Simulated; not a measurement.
# Ba3In2O6, a composed functional: a self-consistent calculation at fixed positions

Program: an electronic-structure code (development build), plane waves with its own PAW datasets. The cell is disordered. It was generated, and needn't be a real material.

## Input

Lengths are in Å, energies in eV and positions fractional. Keys for the starting density, mixing and convergence are left out.

```yaml
crystal:
  lattice:
    - [5.456127, -1.088103, 0.066884]
    - [0.279895, 6.087937, -0.577542]
    - [0.107061, 0.341655, 6.150946]
  atoms:
    - { symbol: Ba, position: [0.555041, 0.2236, 0.33434] }
    - { symbol: Ba, position: [0.065014, 0.225361, 0.963057] }
    - { symbol: Ba, position: [0.727403, 0.760208, 0.603342] }
    - { symbol: In, position: [0.209427, 0.625503, 0.393526] }
    - { symbol: In, position: [0.217548, 0.731276, 0.842044] }
    - { symbol: O, position: [0.641399, 0.93974, 0.998897] }
    - { symbol: O, position: [0.083074, 0.259075, 0.397677] }
    - { symbol: O, position: [0.919439, 0.384545, 0.600317] }
    - { symbol: O, position: [0.087372, 0.949325, 0.293219] }
    - { symbol: O, position: [0.14389, 0.047486, 0.567232] }
    - { symbol: O, position: [0.425034, 0.577543, 0.088508] }
kpoints:
  mp_grid: { grid: [4, 3, 3], shift: [0.5, 0.5, 0.0] }
magnetization:
  spin_polarized: false
scf:
  occupations: { method: fermi_dirac, width: 0.1128 }
  lower_state_search: "off"
hamiltonian:
  pseudopotentials: { kind: paw }
  xc: { exchange: { rpw86: 0.38, pbe: 0.62 }, correlation: lyp }
basis:
  ecutwfc: 420
```

## Result

- Free energy: -32538.3386 eV per cell, -2958.0308 eV per atom (its zero depends on the PAW datasets)
- Energy extrapolated to zero smearing: -32538.2045 eV per cell
- Valence electrons: 92
- k-points at the start of the run: 18
- Spin: not polarised

Electrons near each atom are the smooth valence density's integral over a sphere (radii in Å: Ba 1.40, In 1.40, O 0.95). The spheres may overlap, only waves up to 11 Å⁻¹ are summed, and the values aren't ionic charges.

| Atom | Electrons |
|---|---|
| Ba 1 | 7.41 |
| Ba 2 | 7.45 |
| Ba 3 | 7.47 |
| In 4 | 11.62 |
| In 5 | 11.52 |
| O 6 | 5.48 |
| O 7 | 5.53 |
| O 8 | 5.55 |
| O 9 | 5.48 |
| O 10 | 5.50 |
| O 11 | 5.55 |

Long-wave Fourier components of the smooth valence density, as its integral over the cell times exp(-iG·r), in electrons:

| h k l | d, Å | Re | Im |
|---|---|---|---|
| 0 0 1 | 6.156 | -9.98 | -3.87 |
| 0 1 0 | 6.048 | 0.29 | 7.33 |
| 1 0 0 | 5.500 | 13.0 | -19.9 |
| 1 -1 0 | 4.412 | -5.83 | 13.5 |
| 0 1 -1 | 4.394 | 11.9 | 4.19 |
| 0 1 1 | 4.239 | -4.66 | 5.32 |
| 1 0 1 | 4.127 | -15.8 | 6.35 |
| 1 0 -1 | 4.076 | -7.19 | -3.27 |
| 1 1 0 | 3.795 | 10.8 | -1.88 |
| 1 -1 1 | 3.650 | -0.05 | 4.26 |
| 1 -1 -1 | 3.526 | -0.38 | 13.3 |
| 1 1 -1 | 3.251 | -4.58 | 8.68 |
| 1 1 1 | 3.211 | 10.4 | -1.11 |
| 0 0 2 | 3.078 | 9.47 | 10.4 |

This state isn't known to be the ground state.
